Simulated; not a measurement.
# Au4Ca2P8, r2SCAN: a self-consistent calculation at fixed positions

Program: an electronic-structure code (development build), plane waves with its own PAW datasets. The cell is a known structure type with other elements put in, at an estimated volume. It was generated, and needn't be a real material.

## Input

Lengths are in Å, energies in eV and positions fractional. Keys for the starting density, mixing and convergence are left out.

```yaml
crystal:
  lattice:
    - [-3.177667, 4.323452, 0.0]
    - [3.177667, 0.0, 10.650896]
    - [3.177667, 4.323452, 0.0]
  atoms:
    - { symbol: Au, position: [0.28814, 0.57628, 0.96186] }
    - { symbol: Au, position: [0.96186, 0.92372, 0.28814] }
    - { symbol: Au, position: [0.71186, 0.42372, 0.03814] }
    - { symbol: Au, position: [0.03814, 0.07628, 0.71186] }
    - { symbol: Ca, position: [0.125, 0.25, 0.125] }
    - { symbol: Ca, position: [0.875, 0.75, 0.875] }
    - { symbol: P, position: [0.11932, 0.59446, 0.39906] }
    - { symbol: P, position: [0.47514, 0.59446, 0.50648] }
    - { symbol: P, position: [0.50648, 0.90554, 0.47514] }
    - { symbol: P, position: [0.39906, 0.90554, 0.11932] }
    - { symbol: P, position: [0.88068, 0.40554, 0.60094] }
    - { symbol: P, position: [0.52486, 0.40554, 0.49352] }
    - { symbol: P, position: [0.49352, 0.09446, 0.52486] }
    - { symbol: P, position: [0.60094, 0.09446, 0.88068] }
kpoints:
  mp_grid: { grid: [4, 2, 4], shift: [0.0, 0.5, 0.0] }
magnetization:
  spin_polarized: false
scf:
  occupations: { method: fermi_dirac }
  lower_state_search: "off"
hamiltonian:
  pseudopotentials: { kind: paw }
  xc: r2scan
basis:
  ecutwfc: 500
```

## Result

- Free energy: -62376.2374 eV per cell, -4455.4455 eV per atom (its zero depends on the PAW datasets)
- Energy extrapolated to zero smearing: -62376.2107 eV per cell
- Valence electrons: 136
- k-points at the start of the run: 10
- Spin: not polarised

Electrons near each atom are the smooth valence density's integral over a sphere (radii in Å: Au 1.40, Ca 1.40, P 1.39). The spheres may overlap, only waves up to 11 Å⁻¹ are summed, and the values aren't ionic charges.

| Atom | Electrons |
|---|---|
| Au 1 | 18.08 |
| Au 2 | 18.08 |
| Au 3 | 18.08 |
| Au 4 | 18.08 |
| Ca 5 | 8.23 |
| Ca 6 | 8.23 |
| P 7 | 4.97 |
| P 8 | 4.97 |
| P 9 | 4.97 |
| P 10 | 4.97 |
| P 11 | 4.97 |
| P 12 | 4.97 |
| P 13 | 4.97 |
| P 14 | 4.97 |

Long-wave Fourier components of the smooth valence density, as its integral over the cell times exp(-iG·r), in electrons:

| h k l | d, Å | Re | Im |
|---|---|---|---|
| 0 2 0 | 5.325 | 32.2 | 0.00 |
| 0 0 1 | 4.979 | 19.5 | 0.00 |
| 0 1 1 | 4.979 | -19.5 | 0.00 |
| 1 0 0 | 4.979 | 19.5 | 0.00 |
| 1 -1 0 | 4.979 | 19.5 | 0.00 |
| 0 1 -1 | 4.154 | -28.5 | 0.00 |
| 0 2 1 | 4.154 | 28.5 | 0.00 |
| 1 1 0 | 4.154 | 28.5 | 0.00 |
| 1 -2 0 | 4.154 | 28.5 | 0.00 |
| 1 1 1 | 4.006 | 11.6 | 0.00 |
| 1 -1 1 | 4.006 | -11.6 | 0.00 |
| 0 2 -1 | 3.275 | -26.8 | 0.00 |
| 0 3 1 | 3.275 | 26.8 | 0.00 |
| 1 2 0 | 3.275 | -26.8 | 0.00 |

This state isn't known to be the ground state.
